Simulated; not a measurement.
# LuRh2Si2, PBE: a self-consistent calculation at fixed positions

Program: an electronic-structure code (development build), plane waves with its own PAW datasets. The cell is a known structure type with other elements put in, then strained and with its atoms displaced. It was generated, and needn't be a real material.

## Input

Lengths are in Å, energies in eV and positions fractional. Keys for the starting density, mixing and convergence are left out.

```yaml
crystal:
  lattice:
    - [-0.014469, 4.059329, -0.000168]
    - [4.066049, -0.014469, -0.020353]
    - [2.05116, 2.02264, -5.056277]
  atoms:
    - { symbol: Lu, position: [0.990097, 0.971944, 0.00918] }
    - { symbol: Rh, position: [0.699012, 0.271516, 0.512452], spin: 1, spin_axis: [-0.14992, -0.73631, 0.65983] }
    - { symbol: Rh, position: [0.207818, 0.753031, 0.503631], spin: 1, spin_axis: [0.54983, -0.20665, -0.80931] }
    - { symbol: Si, position: [0.365714, 0.388109, 0.234008] }
    - { symbol: Si, position: [0.607522, 0.639786, 0.768564] }
kpoints:
  mp_grid: { grid: [5, 5, 4], shift: [0.0, 0.5, 0.0] }
magnetization:
  noncollinear: true
  spin_orbit: false
scf:
  occupations: { method: fermi_dirac }
hamiltonian:
  pseudopotentials: { kind: paw }
  xc: pbe
basis:
  ecutwfc: 420
```

## Result

- Free energy: -28814.9227 eV per cell, -5762.9845 eV per atom (its zero depends on the PAW datasets)
- Energy extrapolated to zero smearing: -28814.8843 eV per cell
- Valence electrons: 67
- k-points at the start of the run: 51
- Spin: spinor wavefunctions, with every site's spin moment under 0.01 μB

Electrons near each atom are the smooth valence density's integral over a sphere (radii in Å: Lu 1.40, Rh 1.40, Si 1.40). The spheres may overlap, only waves up to 11 Å⁻¹ are summed, and the values aren't ionic charges.

| Atom | Electrons |
|---|---|
| Lu 1 | 22.80 |
| Rh 2 | 16.49 |
| Rh 3 | 16.49 |
| Si 4 | 3.79 |
| Si 5 | 3.88 |

Long-wave Fourier components of the smooth valence density, as its integral over the cell times exp(-iG·r), in electrons:

| h k l | d, Å | Re | Im |
|---|---|---|---|
| 0 0 1 | 5.046 | -6.69 | 0.21 |
| 0 1 1 | 3.784 | 18.5 | 2.30 |
| 1 0 1 | 3.766 | 16.5 | -0.14 |
| 1 0 0 | 3.766 | 15.9 | 0.77 |
| 0 1 0 | 3.758 | 15.0 | 3.73 |
| 1 -1 0 | 2.883 | -0.74 | -9.09 |
| 1 1 1 | 2.862 | -2.02 | -0.43 |
| 0 1 2 | 2.605 | 14.2 | 1.27 |
| 1 0 2 | 2.590 | 16.8 | -0.70 |
| 1 0 -1 | 2.590 | 17.2 | 2.27 |
| 0 1 -1 | 2.579 | 16.4 | 3.54 |
| 0 0 2 | 2.523 | 32.0 | -3.57 |
| 1 -1 -1 | 2.511 | 31.6 | 6.48 |
| 1 1 2 | 2.497 | 32.9 | 3.91 |

This state isn't known to be the ground state.
